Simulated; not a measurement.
# PdCs2I6, PBE: a self-consistent calculation at fixed positions

Program: an electronic-structure code (development build), plane waves with its own PAW datasets. The cell is strained, with displaced atoms. It was generated, and needn't be a real material.

## Input

Lengths are in Å, energies in eV and positions fractional. Keys for the starting density, mixing and convergence are left out.

```yaml
crystal:
  lattice:
    - [-0.028257, 5.678151, 5.766592]
    - [5.727576, -0.065443, 5.803778]
    - [5.734099, 5.72186, -0.071966]
  atoms:
    - { symbol: Pd, position: [0.991391, 0.008606, 0.021769] }
    - { symbol: Cs, position: [0.243683, 0.257814, 0.253412] }
    - { symbol: Cs, position: [0.756921, 0.757922, 0.72006] }
    - { symbol: I, position: [0.752436, 0.256942, 0.210237] }
    - { symbol: I, position: [0.238811, 0.764066, 0.22536] }
    - { symbol: I, position: [0.259167, 0.759731, 0.739571] }
    - { symbol: I, position: [0.763402, 0.254631, 0.756665] }
    - { symbol: I, position: [0.263673, 0.228348, 0.75258] }
    - { symbol: I, position: [0.76308, 0.749599, 0.219346] }
kpoints:
  mp_grid: { grid: [3, 3, 3], shift: [0.5, 0.5, 0.5] }
magnetization:
  spin_polarized: false
scf:
  occupations: { method: fermi_dirac }
  lower_state_search: "off"
hamiltonian:
  pseudopotentials: { kind: paw }
  xc: pbe
basis:
  ecutwfc: 420
```

## Result

- Free energy: -63398.5191 eV per cell, -7044.2799 eV per atom (its zero depends on the PAW datasets)
- Energy extrapolated to zero smearing: -63398.4534 eV per cell
- Valence electrons: 138
- k-points at the start of the run: 14
- Spin: not polarised

Electrons near each atom are the smooth valence density's integral over a sphere (radii in Å: Pd 1.40, Cs 1.40, I 1.40). The spheres may overlap, only waves up to 11 Å⁻¹ are summed, and the values aren't ionic charges.

| Atom | Electrons |
|---|---|
| Pd 1 | 17.18 |
| Cs 2 | 6.68 |
| Cs 3 | 6.68 |
| I 4 | 15.11 |
| I 5 | 15.08 |
| I 6 | 15.02 |
| I 7 | 15.04 |
| I 8 | 15.03 |
| I 9 | 15.04 |

Long-wave Fourier components of the smooth valence density, as its integral over the cell times exp(-iG·r), in electrons:

| h k l | d, Å | Re | Im |
|---|---|---|---|
| 0 0 1 | 6.704 | 23.5 | -1.38 |
| 0 1 0 | 6.695 | 19.4 | -0.77 |
| 1 0 0 | 6.638 | 18.5 | 0.85 |
| 1 1 1 | 6.594 | 23.8 | -1.99 |
| 1 1 0 | 5.820 | 31.8 | -3.39 |
| 0 1 1 | 5.745 | 31.5 | -2.00 |
| 1 0 1 | 5.732 | 31.8 | -0.16 |
| 0 1 -1 | 4.123 | -1.85 | -1.97 |
| 1 0 -1 | 4.101 | -1.22 | 9.44 |
| 1 2 1 | 4.076 | -1.86 | -8.51 |
| 1 -1 0 | 4.066 | -2.12 | -3.53 |
| 1 1 2 | 4.050 | -1.16 | -5.38 |
| 2 1 1 | 4.046 | -1.53 | 0.58 |
| 1 1 -1 | 3.524 | 12.6 | 1.53 |

This state isn't known to be the ground state.
